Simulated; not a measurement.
# PrSi2Au2, r2SCAN +U: a self-consistent calculation at fixed positions

Program: an electronic-structure code (development build), plane waves with its own PAW datasets. The cell is strained, with displaced atoms. It was generated, and needn't be a real material.

## Input

Lengths are in Å, energies in eV and positions fractional. Keys for the starting density, mixing and convergence are left out.

```yaml
crystal:
  lattice:
    - [-0.040515, 4.20178, 0.020946]
    - [4.303629, -0.040515, 0.110968]
    - [2.000164, 2.055831, -4.994464]
  atoms:
    - { symbol: Pr, position: [0.974183, 0.05226, 0.966219] }
    - { symbol: Si, position: [0.389582, 0.412898, 0.241297] }
    - { symbol: Si, position: [0.537206, 0.647147, 0.779461] }
    - { symbol: Au, position: [0.733959, 0.230046, 0.538367] }
    - { symbol: Au, position: [0.288734, 0.799703, 0.478646] }
kpoints:
  mp_grid: { grid: [5, 5, 4], shift: [0.5, 0.5, 0.0] }
magnetization:
  spin_polarized: false
scf:
  occupations: { method: fermi_dirac }
hamiltonian:
  pseudopotentials: { kind: paw }
  xc: r2scan
  hubbard:
    projectors: all-electron-ortho-atomic
    sites: [{ species: Au, l: d, u_eff: 2.76 }]
basis:
  ecutwfc: 500
```

## Result

- Free energy: -34553.7435 eV per cell, -6910.7487 eV per atom (its zero depends on the PAW datasets)
- Energy extrapolated to zero smearing: -34553.5833 eV per cell
- Valence electrons: 59
- k-points at the start of the run: 51
- Spin: not polarised

Electrons near each atom are the smooth valence density's integral over a sphere (radii in Å: Pr 1.40, Si 1.40, Au 1.40). The spheres may overlap, only waves up to 11 Å⁻¹ are summed, and the values aren't ionic charges.

| Atom | Electrons |
|---|---|
| Pr 1 | 10.43 |
| Si 2 | 3.64 |
| Si 3 | 3.85 |
| Au 4 | 18.22 |
| Au 5 | 18.28 |

Eigenvalues of the Hubbard occupation matrices (for one spin):

- Au 4 5d: 0.94 0.95 0.95 0.97 0.98
- Au 5 5d: 0.94 0.95 0.96 0.97 0.98

Long-wave Fourier components of the smooth valence density, as its integral over the cell times exp(-iG·r), in electrons:

| h k l | d, Å | Re | Im |
|---|---|---|---|
| 0 0 1 | 5.055 | -21.4 | 3.62 |
| 0 1 0 | 4.032 | 10.7 | -2.56 |
| 1 0 0 | 3.894 | -0.66 | 0.81 |
| 0 1 1 | 3.884 | 3.87 | -0.02 |
| 1 0 1 | 3.865 | 4.50 | 2.49 |
| 1 -1 0 | 3.034 | -16.9 | 3.05 |
| 1 1 1 | 2.976 | -14.9 | 5.19 |
| 0 1 -1 | 2.722 | -3.54 | -2.26 |
| 1 0 -1 | 2.643 | 12.2 | -0.28 |
| 1 -1 1 | 2.635 | 23.4 | 2.19 |
| 1 0 2 | 2.615 | 8.74 | 1.83 |
| 1 1 0 | 2.615 | 23.6 | -3.82 |
| 0 1 2 | 2.588 | 1.80 | 0.87 |
| 1 -1 -1 | 2.569 | 24.4 | 2.88 |

This state isn't known to be the ground state.
